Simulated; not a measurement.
# Hg4Si4O16Ag8, a composed functional: a self-consistent calculation at fixed positions

Program: an electronic-structure code (development build), plane waves with its own PAW datasets. The cell is a slab in vacuum. It was generated, and needn't be a real material.

## Input

Lengths are in Å, energies in eV and positions fractional. Keys for the starting density, mixing and convergence are left out.

```yaml
crystal:
  lattice:
    - [5.526161, 0.0, 0.0]
    - [0.063647, 7.10517, 0.0]
    - [0.0, 0.0, 23.598494]
  atoms:
    - { symbol: Hg, position: [0.013894, 0.990315, 0.166631] }
    - { symbol: Hg, position: [0.023222, 0.003698, 0.40372] }
    - { symbol: Hg, position: [0.488147, 0.494497, 0.078285] }
    - { symbol: Hg, position: [0.495167, 0.483657, 0.308525] }
    - { symbol: Si, position: [0.007228, 0.269032, 0.04167] }
    - { symbol: Si, position: [0.013277, 0.225455, 0.287345] }
    - { symbol: Si, position: [0.516745, 0.756588, 0.191032] }
    - { symbol: Si, position: [0.524441, 0.752399, 0.42232] }
    - { symbol: O, position: [0.428238, 0.739844, 0.023125] }
    - { symbol: O, position: [0.433321, 0.696405, 0.262802] }
    - { symbol: O, position: [0.932152, 0.207996, 0.214192] }
    - { symbol: O, position: [0.907937, 0.202905, 0.457866] }
    - { symbol: Ag, position: [0.996315, 0.497721, 0.155164] }
    - { symbol: Ag, position: [0.971391, 0.484141, 0.396258] }
    - { symbol: Ag, position: [0.506893, 0.983852, 0.073373] }
    - { symbol: Ag, position: [0.522984, 0.997044, 0.300148] }
    - { symbol: O, position: [0.303504, 0.303504, 0.050059] }
    - { symbol: O, position: [0.337344, 0.325727, 0.2842] }
    - { symbol: O, position: [0.841899, 0.813285, 0.190026] }
    - { symbol: O, position: [0.791625, 0.764851, 0.430088] }
    - { symbol: Ag, position: [0.015694, 0.754564, 0.043379] }
    - { symbol: Ag, position: [0.979587, 0.75701, 0.276058] }
    - { symbol: Ag, position: [0.495347, 0.259404, 0.191256] }
    - { symbol: Ag, position: [0.471817, 0.23002, 0.424102] }
    - { symbol: O, position: [0.332851, 0.94126, 0.171949] }
    - { symbol: O, position: [0.360647, 0.968382, 0.411394] }
    - { symbol: O, position: [0.878224, 0.457843, 0.064465] }
    - { symbol: O, position: [0.878124, 0.443282, 0.30458] }
    - { symbol: O, position: [0.435223, 0.584887, 0.150436] }
    - { symbol: O, position: [0.43389, 0.541583, 0.384049] }
    - { symbol: O, position: [0.963474, 0.078644, 0.079761] }
    - { symbol: O, position: [0.978189, 0.066445, 0.317183] }
kpoints:
  mp_grid: { grid: [3, 3, 1], shift: [0.5, 0.0, 0.0] }
magnetization:
  spin_polarized: false
scf:
  occupations: { method: cold, width: 0.0327 }
  lower_state_search: "off"
hamiltonian:
  pseudopotentials: { kind: paw }
  xc: { exchange: r2scan, correlation: pbe }
basis:
  ecutwfc: 500
```

## Result

- Free energy: -127749.2628 eV per cell, -3992.1645 eV per atom (its zero depends on the PAW datasets)
- Energy extrapolated to zero smearing: -127749.2628 eV per cell
- Valence electrons: 344
- k-points at the start of the run: 5
- Spin: not polarised

Electrons near each atom are the smooth valence density's integral over a sphere (radii in Å: Hg 1.40, Si 1.40, O 0.95, Ag 1.40). The spheres may overlap, only waves up to 11 Å⁻¹ are summed, and the values aren't ionic charges.

| Atom | Electrons |
|---|---|
| Hg 1 | 20.18 |
| Hg 2 | 19.12 |
| Hg 3 | 19.42 |
| Hg 4 | 20.74 |
| Si 5 | 5.86 |
| Si 6 | 6.94 |
| Si 7 | 5.63 |
| Si 8 | 5.47 |
| O 9 | 5.53 |
| O 10 | 5.83 |
| O 11 | 5.80 |
| O 12 | 5.52 |
| Ag 13 | 17.88 |
| Ag 14 | 17.92 |
| Ag 15 | 17.91 |
| Ag 16 | 17.85 |
| O 17 | 5.92 |
| O 18 | 6.35 |
| O 19 | 6.06 |
| O 20 | 5.90 |
| Ag 21 | 17.85 |
| Ag 22 | 17.94 |
| Ag 23 | 17.85 |
| Ag 24 | 18.03 |
| O 25 | 5.96 |
| O 26 | 5.86 |
| O 27 | 5.85 |
| O 28 | 5.78 |
| O 29 | 5.98 |
| O 30 | 5.80 |
| O 31 | 5.78 |
| O 32 | 6.11 |

Long-wave Fourier components of the smooth valence density, as its integral over the cell times exp(-iG·r), in electrons:

| h k l | d, Å | Re | Im |
|---|---|---|---|
| 0 0 1 | 23.599 | 21.8 | -233 |
| 0 0 2 | 11.799 | -22.0 | -6.91 |
| 0 0 3 | 7.866 | 19.2 | -81.6 |
| 0 1 0 | 7.105 | 1.80 | -1.93 |
| 0 1 1 | 6.803 | -11.3 | 23.5 |
| 0 1 -1 | 6.803 | -4.52 | 24.2 |
| 0 1 2 | 6.087 | 11.9 | 2.98 |
| 0 1 -2 | 6.087 | -9.43 | -0.45 |
| 0 0 4 | 5.900 | -30.1 | -12.4 |
| 1 0 0 | 5.526 | 1.78 | -4.93 |
| 1 0 1 | 5.380 | -6.82 | -9.10 |
| 1 0 -1 | 5.380 | -3.80 | -8.94 |
| 0 1 3 | 5.273 | -22.8 | 22.5 |
| 0 1 -3 | 5.273 | -4.59 | 19.5 |

This state isn't known to be the ground state.
